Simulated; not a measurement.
# LaZn, PBE: a self-consistent calculation at fixed positions

Program: an electronic-structure code (development build), plane waves with its own PAW datasets. The cell is a known structure type with other elements put in, at an estimated volume. It was generated, and needn't be a real material.

## Input

Lengths are in Å, energies in eV and positions fractional. Keys for the starting density, mixing and convergence are left out.

```yaml
crystal:
  lattice:
    - [3.83723, 0.0, 0.0]
    - [0.0, 3.83723, 0.0]
    - [0.0, 0.0, 3.83723]
  atoms:
    - { symbol: La, position: [0.0, 0.0, 0.0] }
    - { symbol: Zn, position: [0.5, 0.5, 0.5] }
kpoints:
  mp_grid: { grid: [5, 5, 5], shift: [0.5, 0.5, 0.5] }
magnetization:
  spin_polarized: false
scf:
  occupations: { method: fermi_dirac }
  lower_state_search: "off"
hamiltonian:
  pseudopotentials: { kind: paw }
  xc: pbe
basis:
  ecutwfc: 420
```

## Result

- Free energy: -9569.7505 eV per cell, -4784.8753 eV per atom (its zero depends on the PAW datasets)
- Energy extrapolated to zero smearing: -9569.7016 eV per cell
- Valence electrons: 23
- k-points at the start of the run: 10
- Spin: not polarised

Electrons near each atom are the smooth valence density's integral over a sphere (radii in Å: La 1.40, Zn 1.40). The spheres may overlap, only waves up to 11 Å⁻¹ are summed, and the values aren't ionic charges.

| Atom | Electrons |
|---|---|
| La 1 | 8.13 |
| Zn 2 | 11.15 |

Long-wave Fourier components of the smooth valence density, as its integral over the cell times exp(-iG·r), in electrons:

| h k l | d, Å | Re | Im |
|---|---|---|---|
| 0 0 1 | 3.837 | -3.90 | 0.00 |
| 0 1 0 | 3.837 | -3.90 | 0.00 |
| 1 0 0 | 3.837 | -3.90 | 0.00 |
| 0 1 1 | 2.713 | 11.2 | 0.00 |
| 0 1 -1 | 2.713 | 11.2 | 0.00 |
| 1 0 1 | 2.713 | 11.2 | 0.00 |
| 1 0 -1 | 2.713 | 11.2 | 0.00 |
| 1 1 0 | 2.713 | 11.2 | 0.00 |
| 1 -1 0 | 2.713 | 11.2 | 0.00 |
| 1 1 1 | 2.215 | -4.77 | 0.00 |
| 1 1 -1 | 2.215 | -4.77 | 0.00 |
| 1 -1 1 | 2.215 | -4.77 | 0.00 |
| 1 -1 -1 | 2.215 | -4.77 | 0.00 |
| 0 0 2 | 1.919 | 7.38 | 0.00 |

This state isn't known to be the ground state.
